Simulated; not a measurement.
# F5Co, PBE: a self-consistent calculation at fixed positions

Program: an electronic-structure code (development build), plane waves with its own PAW datasets. The cell is a known structure type with other elements put in, then strained and with its atoms displaced. It was generated, and needn't be a real material.

## Input

Lengths are in Å, energies in eV and positions fractional. Keys for the starting density, mixing and convergence are left out.

```yaml
crystal:
  lattice:
    - [4.525714, 0.037131, 0.033492]
    - [-2.230701, 3.913287, -0.078363]
    - [0.026958, -0.057271, 3.756353]
  atoms:
    - { symbol: F, position: [0.442691, 0.779013, 0.045587] }
    - { symbol: F, position: [0.687891, 0.36477, 0.082493] }
    - { symbol: F, position: [0.513597, 0.988784, 0.576807] }
    - { symbol: F, position: [0.456838, 0.488736, 0.537642] }
    - { symbol: F, position: [0.965002, 0.539036, 0.472103] }
    - { symbol: Co, position: [0.042322, 0.053357, 0.95606] }
kpoints:
  mp_grid: { grid: [5, 5, 5], shift: [0.5, 0.5, 0.0] }
magnetization:
  spin_polarized: false
scf:
  occupations: { method: cold, width: 0.0363 }
  lower_state_search: "off"
hamiltonian:
  pseudopotentials: { kind: paw }
  xc: pbe
basis:
  ecutwfc: 420
```

## Result

- Free energy: -9150.7452 eV per cell, -1525.1242 eV per atom (its zero depends on the PAW datasets)
- Energy extrapolated to zero smearing: -9150.7456 eV per cell
- Valence electrons: 52
- k-points at the start of the run: 63
- Spin: not polarised

Electrons near each atom are the smooth valence density's integral over a sphere (radii in Å: F 0.96, Co 1.39). The spheres may overlap, only waves up to 11 Å⁻¹ are summed, and the values aren't ionic charges.

| Atom | Electrons |
|---|---|
| F 1 | 6.45 |
| F 2 | 6.45 |
| F 3 | 6.43 |
| F 4 | 6.44 |
| F 5 | 6.43 |
| Co 6 | 15.36 |

Long-wave Fourier components of the smooth valence density, as its integral over the cell times exp(-iG·r), in electrons:

| h k l | d, Å | Re | Im |
|---|---|---|---|
| 1 0 0 | 3.950 | -0.58 | 0.00 |
| 0 1 0 | 3.930 | 4.22 | -1.68 |
| 1 -1 0 | 3.893 | 2.55 | 0.16 |
| 0 0 1 | 3.755 | 7.02 | 2.24 |
| 0 1 -1 | 2.758 | 13.3 | -9.88 |
| 1 -1 1 | 2.742 | 8.75 | 6.32 |
| 1 0 -1 | 2.725 | 6.18 | -1.84 |
| 1 0 1 | 2.718 | 11.9 | 0.36 |
| 0 1 1 | 2.674 | 14.6 | 2.95 |
| 1 -1 -1 | 2.665 | 13.0 | -3.11 |
| 1 1 0 | 2.284 | 9.06 | -10.1 |
| 2 -1 0 | 2.262 | 15.0 | -10.9 |
| 1 -2 0 | 2.251 | 11.8 | 11.4 |
| 2 0 0 | 1.975 | 18.9 | -2.08 |

This state isn't known to be the ground state.
